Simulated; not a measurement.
# CrO3Cs, r2SCAN +U: a self-consistent calculation at fixed positions

Program: an electronic-structure code (development build), plane waves with its own PAW datasets. The cell is a known structure type with other elements put in, at an estimated volume. It was generated, and needn't be a real material.

## Input

Lengths are in Å, energies in eV and positions fractional. Keys for the starting density, mixing and convergence are left out.

```yaml
crystal:
  lattice:
    - [3.80885498, 0.0, 0.0]
    - [0.0, 3.80885498, 0.0]
    - [0.0, 0.0, 3.80885498]
  atoms:
    - { symbol: Cr, position: [0.0, 0.0, 0.0], spin: 1.0 }
    - { symbol: O, position: [0.5, 0.0, 0.0] }
    - { symbol: O, position: [0.0, 0.5, 0.0] }
    - { symbol: O, position: [0.0, 0.0, 0.5] }
    - { symbol: Cs, position: [0.5, 0.5, 0.5] }
kpoints:
  mp_grid: { grid: [5, 5, 5], shift: [0.0, 0.0, 0.0] }
magnetization:
  spin_polarized: true
scf:
  occupations: { method: fermi_dirac }
hamiltonian:
  pseudopotentials: { kind: paw }
  xc: r2scan
  hubbard:
    projectors: all-electron-ortho-atomic
    sites: [{ species: Cr, l: d, u_eff: 4.14 }]
basis:
  ecutwfc: 500
```

## Result

- Free energy: -10769.7944 eV per cell, -2153.9589 eV per atom (its zero depends on the PAW datasets)
- Energy extrapolated to zero smearing: -10769.7579 eV per cell
- Valence electrons: 41
- k-points at the start of the run: 10
- Spin: collinear
- Total spin moment of the cell: about 1.0 μB

Electrons near each atom are the smooth valence density's integral over a sphere (radii in Å: Cr 1.40, O 0.95, Cs 1.40). The spheres may overlap, only waves up to 11 Å⁻¹ are summed, and the values aren't ionic charges. The spin moments are the program's own, from other spheres that don't overlap.

| Atom | Electrons | Spin moment, μB |
|---|---|---|
| Cr 1 | 14.68 | 2.10 |
| O 2 | 5.73 | -0.41 |
| O 3 | 5.73 | -0.41 |
| O 4 | 5.73 | -0.41 |
| Cs 5 | 6.86 | -0.24 |

Eigenvalues of the Hubbard occupation matrices (spin up; spin down):

- Cr 1 3d: 0.35 0.35 0.90 0.90 0.90; 0.11 0.11 0.11 0.26 0.26

Long-wave Fourier components of the smooth valence density, as its integral over the cell times exp(-iG·r), in electrons:

| h k l | d, Å | Re | Im |
|---|---|---|---|
| 0 0 1 | 3.809 | 11.0 | 0.00 |
| 0 1 0 | 3.809 | 11.0 | 0.00 |
| 1 0 0 | 3.809 | 11.0 | 0.00 |
| 0 1 1 | 2.693 | 6.66 | 0.00 |
| 0 1 -1 | 2.693 | 6.66 | 0.00 |
| 1 0 1 | 2.693 | 6.66 | 0.00 |
| 1 0 -1 | 2.693 | 6.66 | 0.00 |
| 1 1 0 | 2.693 | 6.66 | 0.00 |
| 1 -1 0 | 2.693 | 6.66 | 0.00 |
| 1 1 1 | 2.199 | -4.13 | 0.00 |
| 1 1 -1 | 2.199 | -4.13 | 0.00 |
| 1 -1 1 | 2.199 | -4.13 | 0.00 |
| 1 -1 -1 | 2.199 | -4.13 | 0.00 |
| 0 0 2 | 1.904 | 15.1 | 0.00 |

This state isn't known to be the ground state.
